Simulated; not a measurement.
# C4O4, r2SCAN: a self-consistent calculation at fixed positions

Program: an electronic-structure code (development build), plane waves with its own PAW datasets. The cell is strained, with displaced atoms. It was generated, and needn't be a real material.

## Input

Lengths are in Å, energies in eV and positions fractional. Keys for the starting density, mixing and convergence are left out.

```yaml
crystal:
  lattice:
    - [5.87104459, 0.01179223, -0.08272985]
    - [0.01179223, 5.84510104, 0.01584876]
    - [-0.08272985, 0.01584876, 5.86807281]
  atoms:
    - { symbol: C, position: [0.97391738, 0.96146067, 0.95731364] }
    - { symbol: C, position: [0.55744506, 0.05049339, 0.44592467] }
    - { symbol: C, position: [0.46431727, 0.54253498, 0.03434518] }
    - { symbol: C, position: [0.03276645, 0.45416032, 0.550632] }
    - { symbol: O, position: [0.06610782, 0.07364545, 0.06844077] }
    - { symbol: O, position: [0.43964415, 0.94024582, 0.55178605] }
    - { symbol: O, position: [0.57562132, 0.45211485, 0.93056955] }
    - { symbol: O, position: [0.90962136, 0.56750109, 0.42647109] }
kpoints:
  mp_grid: { grid: [3, 3, 3], shift: [0.5, 0.5, 0.0] }
magnetization:
  spin_polarized: false
scf:
  occupations: { method: fermi_dirac }
  lower_state_search: "off"
hamiltonian:
  pseudopotentials: { kind: paw }
  xc: r2scan
basis:
  ecutwfc: 500
```

## Result

- Free energy: -3272.4551 eV per cell, -409.0569 eV per atom (its zero depends on the PAW datasets)
- Energy extrapolated to zero smearing: -3272.4551 eV per cell
- Valence electrons: 40
- k-points at the start of the run: 14
- Spin: not polarised

Electrons near each atom are the smooth valence density's integral over a sphere (radii in Å: C 1.06, O 0.95). The spheres may overlap, only waves up to 11 Å⁻¹ are summed, and the values aren't ionic charges.

| Atom | Electrons |
|---|---|
| C 1 | 5.12 |
| C 2 | 4.66 |
| C 3 | 5.22 |
| C 4 | 4.31 |
| O 5 | 6.15 |
| O 6 | 5.99 |
| O 7 | 6.18 |
| O 8 | 5.87 |

Long-wave Fourier components of the smooth valence density, as its integral over the cell times exp(-iG·r), in electrons:

| h k l | d, Å | Re | Im |
|---|---|---|---|
| 1 0 0 | 5.869 | -0.13 | 1.52 |
| 0 0 1 | 5.866 | 0.05 | -0.58 |
| 0 1 0 | 5.845 | -0.25 | -0.05 |
| 1 0 -1 | 4.209 | 0.42 | 2.99 |
| 0 1 1 | 4.152 | -0.67 | -4.65 |
| 1 1 0 | 4.150 | 0.04 | -6.26 |
| 1 -1 0 | 4.133 | 0.91 | -4.83 |
| 0 1 -1 | 4.129 | -0.56 | -3.17 |
| 1 0 1 | 4.092 | 0.88 | -4.98 |
| 1 -1 -1 | 3.417 | 22.9 | 0.94 |
| 1 1 -1 | 3.414 | 22.9 | -2.20 |
| 1 1 1 | 3.363 | 22.4 | 0.70 |
| 1 -1 1 | 3.341 | 22.1 | 0.14 |
| 2 0 0 | 2.935 | 17.5 | -0.42 |

This state isn't known to be the ground state.
